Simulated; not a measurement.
# Na2Ge2Au2, HSE06: a self-consistent calculation at fixed positions

Program: an electronic-structure code (development build), plane waves with its own PAW datasets. The cell matches entry 1510167 of the Crystallography Open Database, at 1.016 times its volume per atom.

## Input

Lengths are in Å, energies in eV and positions fractional. Keys for the starting density, mixing and convergence are left out.

```yaml
crystal:
  lattice:
    - [-2.222472, 3.637777, 3.785037]
    - [4.444943, 0.0, 0.0]
    - [2.222472, 3.637777, -3.785037]
  atoms:
    - { symbol: Na, position: [0.5913, 0.5913, 0.4087] }
    - { symbol: Na, position: [0.2201, 0.7201, 0.7799] }
    - { symbol: Ge, position: [0.64643, 0.32323, 0.99997] }
    - { symbol: Ge, position: [3.0e-05, 0.32323, 0.35357] }
    - { symbol: Au, position: [0.2028, 0.0, 0.2028] }
    - { symbol: Au, position: [0.7972, 0.0, 0.7972] }
kpoints:
  mp_grid: { grid: [2, 3, 2], shift: [0, 0, 0] }
magnetization:
  spin_polarized: false
scf:
  occupations: { method: fermi_dirac }
hamiltonian:
  pseudopotentials: { kind: paw }
  xc: hse06
basis:
  ecutwfc: 420
```

## Result

The hybrid ran on the mesh above. Its free energy and density were then corrected to a 4×5×4 mesh, by adding the change that a PBE run showed between the two meshes.

- Free energy: -37870.9842 eV per cell, -6311.8307 eV per atom (its zero depends on the PAW datasets)
- Valence electrons: 84
- k-points at the start of the run: 6
- Spin: not polarised

Electrons near each atom are the smooth valence density's integral over a sphere (radii in Å: Na 1.40, Ge 1.40, Au 1.40). The spheres may overlap, only waves up to 11 Å⁻¹ are summed, and the values aren't ionic charges.

| Atom | Electrons |
|---|---|
| Na 1 | 8.33 |
| Na 2 | 8.32 |
| Ge 3 | 12.92 |
| Ge 4 | 12.92 |
| Au 5 | 17.94 |
| Au 6 | 17.94 |

Long-wave Fourier components of the smooth valence density, as its integral over the cell times exp(-iG·r), in electrons:

| h k l | d, Å | Re | Im |
|---|---|---|---|
| 0 0 1 | 5.246 | 9.02 | -6.19 |
| 1 0 0 | 5.246 | 9.02 | 6.19 |
| 0 1 0 | 3.833 | 10.9 | -8.44 |
| 1 -1 -1 | 3.833 | 10.9 | -8.44 |
| 0 1 1 | 3.793 | -1.54 | 0.00 |
| 1 -1 0 | 3.793 | -1.54 | 0.00 |
| 1 0 -1 | 3.785 | 10.9 | 7.97 |
| 1 0 1 | 3.638 | -21.2 | 0.00 |
| 0 1 -1 | 2.679 | 19.4 | -9.81 |
| 1 1 0 | 2.679 | 19.4 | -9.81 |
| 2 -1 -1 | 2.679 | 19.4 | -9.80 |
| 1 -1 -2 | 2.679 | 19.4 | -9.80 |
| 1 1 1 | 2.639 | -18.8 | 19.2 |
| 1 -1 1 | 2.639 | -18.8 | -19.2 |

This state isn't known to be the ground state.
